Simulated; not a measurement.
# LuSb, a composed functional: a self-consistent calculation at fixed positions

Program: an electronic-structure code (development build), plane waves with its own PAW datasets. The cell is a known structure type with other elements put in, at an estimated volume. It was generated, and needn't be a real material.

## Input

Lengths are in Å, energies in eV and positions fractional. Keys for the starting density, mixing and convergence are left out.

```yaml
crystal:
  lattice:
    - [0.0, 3.018092, 3.018092]
    - [3.018092, 0.0, 3.018092]
    - [3.018092, 3.018092, 0.0]
  atoms:
    - { symbol: Lu, position: [0.5, 0.5, 0.5] }
    - { symbol: Sb, position: [0.0, 0.0, 0.0] }
kpoints:
  mp_grid: { grid: [3, 3, 3], shift: [0, 0, 0] }
magnetization:
  spin_polarized: false
scf:
  occupations: { method: fermi_dirac }
hamiltonian:
  pseudopotentials: { kind: paw }
  xc:
    exchange: pbe
    correlation: pbe
    exx: { coeff: 0.495, omega: 0.102 }
basis:
  ecutwfc: 420
```

## Result

The hybrid ran on the mesh above. Its free energy and density were then corrected to a 5×5×5 mesh, by adding the change that a PBE run showed between the two meshes.

- Free energy: -21227.8945 eV per cell, -10613.9472 eV per atom (its zero depends on the PAW datasets)
- Valence electrons: 40
- k-points at the start of the run: 4
- Spin: not polarised

Electrons near each atom are the smooth valence density's integral over a sphere (radii in Å: Lu 1.40, Sb 1.40). The spheres may overlap, only waves up to 11 Å⁻¹ are summed, and the values aren't ionic charges.

| Atom | Electrons |
|---|---|
| Lu 1 | 22.74 |
| Sb 2 | 13.37 |

Long-wave Fourier components of the smooth valence density, as its integral over the cell times exp(-iG·r), in electrons:

| h k l | d, Å | Re | Im |
|---|---|---|---|
| 0 0 1 | 3.485 | -8.46 | 0.00 |
| 0 1 0 | 3.485 | -8.46 | 0.00 |
| 1 0 0 | 3.485 | -8.46 | 0.00 |
| 1 1 1 | 3.485 | -8.46 | 0.00 |
| 0 1 1 | 3.018 | 26.1 | 0.00 |
| 1 0 1 | 3.018 | 26.1 | 0.00 |
| 1 1 0 | 3.018 | 26.1 | 0.00 |
| 0 1 -1 | 2.134 | 19.7 | 0.00 |
| 1 0 -1 | 2.134 | 19.7 | 0.00 |
| 1 1 2 | 2.134 | 19.7 | 0.00 |
| 1 -1 0 | 2.134 | 19.7 | 0.00 |
| 1 2 1 | 2.134 | 19.7 | 0.00 |
| 2 1 1 | 2.134 | 19.7 | 0.00 |
| 0 1 2 | 1.820 | -6.26 | 0.00 |

This state isn't known to be the ground state.
